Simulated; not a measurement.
# Pd2Ag2Se2Sb, r2SCAN: a self-consistent calculation at fixed positions

Program: an electronic-structure code (development build), plane waves with its own PAW datasets. The cell is a crystal's, with a point defect. It was generated, and needn't be a real material.

## Input

Lengths are in Å, energies in eV and positions fractional. Keys for the starting density, mixing and convergence are left out.

```yaml
crystal:
  lattice:
    - [4.324757, -0.008586, -0.001407]
    - [-0.008512, 4.313593, -0.012029]
    - [-0.002162, -0.018649, 6.720219]
  atoms:
    - { symbol: Pd, position: [0.246955, 0.736852, 0.110047] }
    - { symbol: Pd, position: [0.761453, 0.259723, 0.89608] }
    - { symbol: Ag, position: [0.252311, 0.270124, 0.463877] }
    - { symbol: Ag, position: [0.733419, 0.733203, 0.549222] }
    - { symbol: Se, position: [0.229945, 0.28667, 0.879177] }
    - { symbol: Se, position: [0.76776, 0.733706, 0.129922] }
    - { symbol: Sb, position: [0.139973, 0.794181, 0.786471] }
kpoints:
  mp_grid: { grid: [4, 4, 3], shift: [0.5, 0.5, 0.0] }
magnetization:
  spin_polarized: false
scf:
  occupations: { method: fermi_dirac }
  lower_state_search: "off"
hamiltonian:
  pseudopotentials: { kind: paw }
  xc: r2scan
basis:
  ecutwfc: 500
```

## Result

- Free energy: -46625.2186 eV per cell, -6660.7455 eV per atom (its zero depends on the PAW datasets)
- Energy extrapolated to zero smearing: -46625.1811 eV per cell
- Valence electrons: 121
- k-points at the start of the run: 24
- Spin: not polarised

Electrons near each atom are the smooth valence density's integral over a sphere (radii in Å: Pd 1.40, Ag 1.40, Se 1.40, Sb 1.40). The spheres may overlap, only waves up to 11 Å⁻¹ are summed, and the values aren't ionic charges.

| Atom | Electrons |
|---|---|
| Pd 1 | 18.26 |
| Pd 2 | 18.04 |
| Ag 3 | 17.94 |
| Ag 4 | 18.18 |
| Se 5 | 16.57 |
| Se 6 | 15.85 |
| Sb 7 | 14.03 |

Long-wave Fourier components of the smooth valence density, as its integral over the cell times exp(-iG·r), in electrons:

| h k l | d, Å | Re | Im |
|---|---|---|---|
| 0 0 1 | 6.720 | 15.8 | 13.1 |
| 1 0 0 | 4.325 | 9.77 | -8.67 |
| 0 1 0 | 4.314 | -6.85 | 11.1 |
| 0 1 -1 | 3.639 | -16.8 | 0.04 |
| 1 0 -1 | 3.638 | 5.38 | -7.96 |
| 1 0 1 | 3.636 | 6.75 | 4.84 |
| 0 1 1 | 3.621 | 15.8 | 3.77 |
| 0 0 2 | 3.360 | 20.2 | 2.04 |
| 1 -1 0 | 3.060 | 17.8 | -3.66 |
| 1 1 0 | 3.048 | -15.4 | 3.67 |
| 1 -1 1 | 2.789 | -24.0 | -5.00 |
| 1 -1 -1 | 2.781 | -30.4 | 2.93 |
| 1 1 -1 | 2.780 | 28.0 | -4.63 |
| 1 1 1 | 2.771 | 25.6 | 8.51 |

This state isn't known to be the ground state.
